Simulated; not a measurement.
# O3PbTi, a composed functional: a self-consistent calculation at fixed positions

Program: an electronic-structure code (development build), plane waves with its own PAW datasets. The cell is strained, with displaced atoms. It was generated, and needn't be a real material.

## Input

Lengths are in Å, energies in eV and positions fractional. Keys for the starting density, mixing and convergence are left out.

```yaml
crystal:
  lattice:
    - [3.90075542, -0.00332899, -0.00122528]
    - [-0.00332899, 3.89482582, -0.00400319]
    - [-0.00129775, -0.00423997, 4.12137796]
  atoms:
    - { symbol: O, position: [0.49956327, 0.99159025, 0.62372563], spin: 0.0 }
    - { symbol: O, position: [0.99782507, 0.50396297, 0.61913203], spin: 0.0 }
    - { symbol: O, position: [0.5015386, 0.48553879, 0.13429671], spin: 0.0 }
    - { symbol: Pb, position: [0.98843214, 0.98927203, 0.00706569], spin: 0.0 }
    - { symbol: Ti, position: [0.48340402, 0.50036324, 0.51110678], spin: 1.0 }
kpoints:
  mp_grid: { grid: [3, 3, 3], shift: [0, 0, 0] }
magnetization:
  spin_polarized: true
scf:
  occupations: { method: fermi_dirac, width: 0.0373 }
hamiltonian:
  pseudopotentials: { kind: paw }
  xc:
    exchange: pbe
    correlation: pbe
    exx: { coeff: 0.295, omega: 0.149 }
basis:
  ecutwfc: 420
```

## Result

The hybrid ran on the mesh above. Its free energy and density were then corrected to a 5×5×5 mesh, by adding the change that a PBE run showed between the two meshes.

- Free energy: -16114.8075 eV per cell, -3222.9615 eV per atom (its zero depends on the PAW datasets)
- Valence electrons: 44
- k-points at the start of the run: 14
- Spin: collinear, with every site's spin moment under 0.01 μB

Electrons near each atom are the smooth valence density's integral over a sphere (radii in Å: O 0.95, Pb 1.40, Ti 1.40). The spheres may overlap, only waves up to 11 Å⁻¹ are summed, and the values aren't ionic charges.

| Atom | Electrons |
|---|---|
| O 1 | 5.76 |
| O 2 | 5.76 |
| O 3 | 5.95 |
| Pb 4 | 11.81 |
| Ti 5 | 12.76 |

Long-wave Fourier components of the smooth valence density, as the integral over the cell of the density times exp(-iG·r), in electrons:

| h k l | d, Å | Re | Im |
|---|---|---|---|
| 0 0 1 | 4.121 | -3.30 | 3.50 |
| 1 0 0 | 3.901 | -4.29 | -0.12 |
| 0 1 0 | 3.895 | -4.31 | 0.58 |
| 1 0 -1 | 2.834 | 10.7 | -1.15 |
| 0 1 -1 | 2.834 | 11.6 | -2.58 |
| 1 0 1 | 2.832 | 10.9 | 3.56 |
| 0 1 1 | 2.828 | 10.5 | 2.46 |
| 1 -1 0 | 2.759 | 9.14 | 0.38 |
| 1 1 0 | 2.754 | 9.06 | 1.78 |
| 1 -1 1 | 2.293 | 7.08 | -8.48 |
| 1 1 -1 | 2.292 | 7.05 | 8.12 |
| 1 -1 -1 | 2.291 | 7.79 | 6.79 |
| 1 1 1 | 2.288 | 7.69 | -7.14 |
| 0 0 2 | 2.061 | 9.23 | -10.7 |

This state isn't known to be the ground state. A hybrid can settle in a wrong state on a partly filled d or f shell, so these values are doubtful.
